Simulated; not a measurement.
# Y4F4S4, PBE: a self-consistent calculation at fixed positions

Program: an electronic-structure code (development build), plane waves with its own PAW datasets. The cell is strained, with displaced atoms. It was generated, and needn't be a real material.

## Input

Lengths are in Å, energies in eV and positions fractional. Keys for the starting density, mixing and convergence are left out.

```yaml
crystal:
  lattice:
    - [4.150885, 0.043828, 0.185064]
    - [-2.037486, 3.424182, -0.235715]
    - [0.76053, -0.679446, 16.740256]
  atoms:
    - { symbol: "Y", position: [0.019439, 0.957575, 0.001076] }
    - { symbol: "Y", position: [0.086432, 0.05827, 0.492039] }
    - { symbol: F, position: [0.044757, 0.032591, 0.247007] }
    - { symbol: F, position: [0.001604, 0.007127, 0.749315] }
    - { symbol: "Y", position: [0.209559, 0.590009, 0.26297] }
    - { symbol: "Y", position: [0.680486, 0.327885, 0.755299] }
    - { symbol: F, position: [0.378374, 0.637543, 0.752476] }
    - { symbol: F, position: [0.634414, 0.311856, 0.251381] }
    - { symbol: S, position: [0.327298, 0.654459, 0.087947] }
    - { symbol: S, position: [0.694897, 0.323122, 0.577414] }
    - { symbol: S, position: [0.354232, 0.657143, 0.421188] }
    - { symbol: S, position: [0.730613, 0.389276, 0.914275] }
kpoints:
  mp_grid: { grid: [5, 5, 1], shift: [0.5, 0.5, 0.5] }
magnetization:
  spin_polarized: false
scf:
  occupations: { method: fermi_dirac }
  lower_state_search: "off"
hamiltonian:
  pseudopotentials: { kind: paw }
  xc: pbe
basis:
  ecutwfc: 420
```

## Result

- Free energy: -22258.3842 eV per cell, -1854.8653 eV per atom (its zero depends on the PAW datasets)
- Energy extrapolated to zero smearing: -22258.3842 eV per cell
- Valence electrons: 96
- k-points at the start of the run: 13
- Spin: not polarised

Electrons near each atom are the smooth valence density's integral over a sphere (radii in Å: Y 1.40, F 0.96, S 1.32). The spheres may overlap, only waves up to 11 Å⁻¹ are summed, and the values aren't ionic charges.

| Atom | Electrons |
|---|---|
| Y 1 | 8.93 |
| Y 2 | 9.00 |
| F 3 | 6.81 |
| F 4 | 6.75 |
| Y 5 | 9.08 |
| Y 6 | 8.79 |
| F 7 | 6.76 |
| F 8 | 6.76 |
| S 9 | 5.39 |
| S 10 | 5.41 |
| S 11 | 5.57 |
| S 12 | 5.53 |

Long-wave Fourier components of the smooth valence density, as its integral over the cell times exp(-iG·r), in electrons:

| h k l | d, Å | Re | Im |
|---|---|---|---|
| 0 0 1 | 16.646 | -0.66 | -0.67 |
| 0 0 2 | 8.323 | -15.9 | 2.91 |
| 0 0 3 | 5.549 | -0.82 | -1.60 |
| 0 0 4 | 4.162 | 44.6 | -1.98 |
| 1 0 0 | 3.588 | 8.53 | -4.91 |
| 1 0 1 | 3.533 | -9.04 | -0.56 |
| 1 -1 1 | 3.514 | 2.96 | -0.11 |
| 1 -1 0 | 3.503 | 5.50 | -2.80 |
| 1 0 -1 | 3.482 | 12.5 | 6.31 |
| 0 1 0 | 3.437 | 1.26 | -4.66 |
| 0 1 -1 | 3.423 | -3.02 | 3.79 |
| 1 -1 2 | 3.376 | 6.98 | -2.58 |
| 1 -1 -1 | 3.348 | -2.12 | -4.22 |
| 1 0 2 | 3.338 | 6.10 | -1.27 |

This state isn't known to be the ground state.
